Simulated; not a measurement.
# IrC5O5, PBE: a self-consistent calculation at fixed positions

Program: an electronic-structure code (development build), plane waves with its own PAW datasets. The system is an isolated atom, molecule or cluster in a periodic box.

## Input

Lengths are in Å, energies in eV and positions fractional. Keys for the starting density, mixing and convergence are left out.

```yaml
crystal:
  lattice:
    - [16.601087, 0.0, 0.0]
    - [0.0, 16.601087, 0.0]
    - [0.0, 0.0, 16.601087]
  atoms:
    - { symbol: Ir, position: [0.5, 0.5, 0.5] }
    - { symbol: C, position: [0.626818891, 0.5, 0.5] }
    - { symbol: O, position: [0.696091466, 0.5, 0.5] }
    - { symbol: C, position: [0.436590554, 0.609828381, 0.5] }
    - { symbol: O, position: [0.401954267, 0.669820191, 0.5] }
    - { symbol: C, position: [0.436590554, 0.390171619, 0.5] }
    - { symbol: O, position: [0.401954267, 0.330179809, 0.5] }
    - { symbol: C, position: [0.5, 0.5, 0.626818891] }
    - { symbol: O, position: [0.5, 0.5, 0.696091466] }
    - { symbol: C, position: [0.5, 0.5, 0.373181109] }
    - { symbol: O, position: [0.5, 0.5, 0.303908534] }
kpoints:
  mp_grid: { grid: [1, 1, 1], shift: [0.0, 0.0, 0.0] }
magnetization:
  spin_polarized: false
scf:
  occupations: { method: gaussian, width: 0.0149 }
  lower_state_search: "off"
hamiltonian:
  pseudopotentials: { kind: paw }
  xc: pbe
total_charge: 1
basis:
  ecutwfc: 420
```

## Result

- Free energy: -16015.1095 eV per cell, -1455.9190 eV per atom (its zero depends on the PAW datasets)
- Energy extrapolated to zero smearing: -16015.1095 eV per cell
- Valence electrons: 66
- k-points at the start of the run: 1
- Spin: not polarised

Electrons near each atom are the smooth valence density's integral over a sphere (radii in Å: Ir 1.40, C 1.06, O 0.95). The spheres may overlap, only waves up to 11 Å⁻¹ are summed, and the values aren't ionic charges.

| Atom | Electrons |
|---|---|
| Ir 1 | 16.13 |
| C 2 | 4.76 |
| O 3 | 5.93 |
| C 4 | 4.76 |
| O 5 | 5.93 |
| C 6 | 4.76 |
| O 7 | 5.93 |
| C 8 | 4.74 |
| O 9 | 5.92 |
| C 10 | 4.74 |
| O 11 | 5.92 |

Long-wave Fourier components of the smooth valence density, as its integral over the cell times exp(-iG·r), in electrons:

| h k l | d, Å | Re | Im |
|---|---|---|---|
| 0 0 1 | 16.601 | -54.8 | 0.00 |
| 0 1 0 | 16.601 | -57.1 | 0.00 |
| 1 0 0 | 16.601 | -57.1 | -1.49 |
| 0 1 1 | 11.739 | 46.2 | 0.00 |
| 0 1 -1 | 11.739 | 46.2 | 0.00 |
| 1 0 1 | 11.739 | 46.2 | 1.47 |
| 1 0 -1 | 11.739 | 46.2 | 1.47 |
| 1 1 0 | 11.739 | 49.7 | -2.69 |
| 1 -1 0 | 11.739 | 49.7 | -2.69 |
| 1 1 1 | 9.585 | -39.0 | 2.65 |
| 1 1 -1 | 9.585 | -39.0 | 2.65 |
| 1 -1 1 | 9.585 | -39.0 | 2.65 |
| 1 -1 -1 | 9.585 | -39.0 | 2.65 |
| 0 0 2 | 8.300 | 34.6 | 0.00 |

This state isn't known to be the ground state.
